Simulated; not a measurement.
# Os2Si2La, PBE: a self-consistent calculation at fixed positions

Program: an electronic-structure code (development build), plane waves with its own PAW datasets. The cell is disordered. It was generated, and needn't be a real material.

## Input

Lengths are in Å, energies in eV and positions fractional. Keys for the starting density, mixing and convergence are left out.

```yaml
crystal:
  lattice:
    - [4.065539, 0.154391, -0.21145]
    - [0.066675, 4.93744, -0.278294]
    - [-0.236464, -0.176765, 4.789861]
  atoms:
    - { symbol: Os, position: [0.547588, 0.767647, 0.791738] }
    - { symbol: Os, position: [0.869004, 0.05416, 0.476963] }
    - { symbol: Si, position: [0.356843, 0.822293, 0.288662] }
    - { symbol: Si, position: [0.799739, 0.543277, 0.386206] }
    - { symbol: La, position: [0.238562, 0.30149, 0.011169] }
kpoints:
  mp_grid: { grid: [5, 4, 4], shift: [0.0, 0.0, 0.0] }
magnetization:
  spin_polarized: false
scf:
  occupations: { method: fermi_dirac }
  lower_state_search: "off"
hamiltonian:
  pseudopotentials: { kind: paw }
  xc: pbe
basis:
  ecutwfc: 420
```

## Result

- Free energy: -30289.3905 eV per cell, -6057.8781 eV per atom (its zero depends on the PAW datasets)
- Energy extrapolated to zero smearing: -30289.3154 eV per cell
- Valence electrons: 51
- k-points at the start of the run: 42
- Spin: not polarised

Electrons near each atom are the smooth valence density's integral over a sphere (radii in Å: Os 1.40, Si 1.40, La 1.40). The spheres may overlap, only waves up to 11 Å⁻¹ are summed, and the values aren't ionic charges.

| Atom | Electrons |
|---|---|
| Os 1 | 14.82 |
| Os 2 | 14.92 |
| Si 3 | 4.01 |
| Si 4 | 3.79 |
| La 5 | 8.44 |

Long-wave Fourier components of the smooth valence density, as its integral over the cell times exp(-iG·r), in electrons:

| h k l | d, Å | Re | Im |
|---|---|---|---|
| 0 1 0 | 4.919 | 9.90 | 4.45 |
| 0 0 1 | 4.755 | -4.55 | 5.90 |
| 1 0 0 | 4.048 | -3.38 | 6.14 |
| 0 1 -1 | 3.581 | -0.83 | 0.51 |
| 0 1 1 | 3.277 | -18.5 | 0.94 |
| 1 0 -1 | 3.243 | -6.53 | -2.12 |
| 1 1 0 | 3.197 | 0.29 | -5.52 |
| 1 -1 0 | 3.059 | 8.11 | 18.3 |
| 1 0 1 | 2.944 | -9.97 | -18.9 |
| 1 1 -1 | 2.836 | -18.4 | -0.04 |
| 1 -1 -1 | 2.595 | 6.64 | -4.79 |
| 1 -1 1 | 2.551 | -6.04 | -2.12 |
| 1 1 1 | 2.502 | -3.34 | -7.52 |
| 0 2 0 | 2.459 | -3.35 | -1.15 |

This state isn't known to be the ground state.
